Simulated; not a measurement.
# Te3Hf, r2SCAN: a self-consistent calculation at fixed positions

Program: an electronic-structure code (development build), plane waves with its own PAW datasets. The cell is a known structure type with other elements put in, at an estimated volume. It was generated, and needn't be a real material.

## Input

Lengths are in Å, energies in eV and positions fractional. Keys for the starting density, mixing and convergence are left out.

```yaml
crystal:
  lattice:
    - [4.877004, 0.0, 0.0]
    - [0.0, 4.877004, 0.0]
    - [0.0, 0.0, 4.877004]
  atoms:
    - { symbol: Te, position: [0.0, 0.5, 0.5] }
    - { symbol: Te, position: [0.5, 0.0, 0.5] }
    - { symbol: Te, position: [0.5, 0.5, 0.0] }
    - { symbol: Hf, position: [0.0, 0.0, 0.0] }
kpoints:
  mp_grid: { grid: [4, 4, 4], shift: [0.5, 0.5, 0.5] }
magnetization:
  spin_polarized: false
scf:
  occupations: { method: fermi_dirac }
  lower_state_search: "off"
hamiltonian:
  pseudopotentials: { kind: paw }
  xc: r2scan
basis:
  ecutwfc: 500
```

## Result

- Free energy: -36715.8197 eV per cell, -9178.9549 eV per atom (its zero depends on the PAW datasets)
- Energy extrapolated to zero smearing: -36715.7401 eV per cell
- Valence electrons: 74
- k-points at the start of the run: 4
- Spin: not polarised

Electrons near each atom are the smooth valence density's integral over a sphere (radii in Å: Te 1.40, Hf 1.40). The spheres may overlap, only waves up to 11 Å⁻¹ are summed, and the values aren't ionic charges.

| Atom | Electrons |
|---|---|
| Te 1 | 13.99 |
| Te 2 | 13.99 |
| Te 3 | 13.99 |
| Hf 4 | 23.49 |

Long-wave Fourier components of the smooth valence density, as its integral over the cell times exp(-iG·r), in electrons:

| h k l | d, Å | Re | Im |
|---|---|---|---|
| 0 0 1 | 4.877 | 8.88 | 0.00 |
| 0 1 0 | 4.877 | 8.88 | 0.00 |
| 1 0 0 | 4.877 | 8.88 | 0.00 |
| 0 1 1 | 3.449 | 8.19 | 0.00 |
| 0 1 -1 | 3.449 | 8.19 | 0.00 |
| 1 0 1 | 3.449 | 8.19 | 0.00 |
| 1 0 -1 | 3.449 | 8.19 | 0.00 |
| 1 1 0 | 3.449 | 8.19 | 0.00 |
| 1 -1 0 | 3.449 | 8.19 | 0.00 |
| 1 1 1 | 2.816 | 43.0 | 0.00 |
| 1 1 -1 | 2.816 | 43.0 | 0.00 |
| 1 -1 1 | 2.816 | 43.0 | 0.00 |
| 1 -1 -1 | 2.816 | 43.0 | 0.00 |
| 0 0 2 | 2.438 | 37.6 | 0.00 |

This state isn't known to be the ground state.
